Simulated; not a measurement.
# ScO2Cu, a composed functional: a self-consistent calculation at fixed positions

Program: an electronic-structure code (development build), plane waves with its own PAW datasets. The cell is strained, with displaced atoms. It was generated, and needn't be a real material.

## Input

Lengths are in Å, energies in eV and positions fractional. Keys for the starting density, mixing and convergence are left out.

```yaml
crystal:
  lattice:
    - [1.621421, 2.812695, -0.004422]
    - [-1.628048, 2.816521, 0.002666]
    - [-1.638397, 0.938316, 5.766369]
  atoms:
    - { symbol: Sc, position: [0.530511, 0.9525, 0.517692], spin: 0.0 }
    - { symbol: O, position: [0.100975, 0.785805, 0.320449], spin: 0.0 }
    - { symbol: O, position: [0.904275, 0.210837, 0.688419], spin: 0.0 }
    - { symbol: Cu, position: [0.018708, 0.988799, 0.005219], spin: 1.0 }
kpoints:
  mp_grid: { grid: [4, 4, 2], shift: [0, 0, 0] }
magnetization:
  spin_polarized: true
scf:
  occupations: { method: fermi_dirac }
hamiltonian:
  pseudopotentials: { kind: paw }
  xc:
    exchange: hjs_pbesol
    correlation: pbesol
    exx: { coeff: 0.166, omega: 0.249 }
basis:
  ecutwfc: 420
```

## Result

The hybrid ran on the mesh above. Its free energy and density were then corrected to a 6×7×3 mesh, by adding the change that a PBEsol run showed between the two meshes.

- Free energy: -9839.9997 eV per cell, -2459.9999 eV per atom (its zero depends on the PAW datasets)
- Valence electrons: 42
- k-points at the start of the run: 20
- Spin: collinear, with every site's spin moment under 0.01 μB

Electrons near each atom are the smooth valence density's integral over a sphere (radii in Å: Sc 1.40, O 0.95, Cu 1.40). The spheres may overlap, only waves up to 11 Å⁻¹ are summed, and the values aren't ionic charges.

| Atom | Electrons |
|---|---|
| Sc 1 | 9.84 |
| O 2 | 5.74 |
| O 3 | 5.78 |
| Cu 4 | 19.07 |

Long-wave Fourier components of the smooth valence density, as its integral over the cell times exp(-iG·r), in electrons:

| h k l | d, Å | Re | Im |
|---|---|---|---|
| 0 0 1 | 5.763 | 3.95 | 0.52 |
| 0 0 2 | 2.881 | 14.3 | -1.94 |
| 0 1 1 | 2.782 | 15.1 | -0.68 |
| 1 1 0 | 2.778 | 14.7 | -1.33 |
| 1 0 0 | 2.773 | 15.2 | -0.63 |
| 1 0 -1 | 2.677 | 21.0 | -1.61 |
| 1 1 1 | 2.676 | 21.8 | -1.20 |
| 0 1 0 | 2.676 | 21.0 | 2.63 |
| 0 1 2 | 2.364 | 11.3 | 0.76 |
| 1 1 -1 | 2.359 | 11.0 | 0.74 |
| 1 0 1 | 2.352 | 11.1 | -3.12 |
| 1 0 -2 | 2.186 | 0.98 | -1.06 |
| 1 1 2 | 2.182 | 0.83 | -0.41 |
| 0 1 -1 | 2.180 | 1.28 | -0.81 |

This state isn't known to be the ground state.
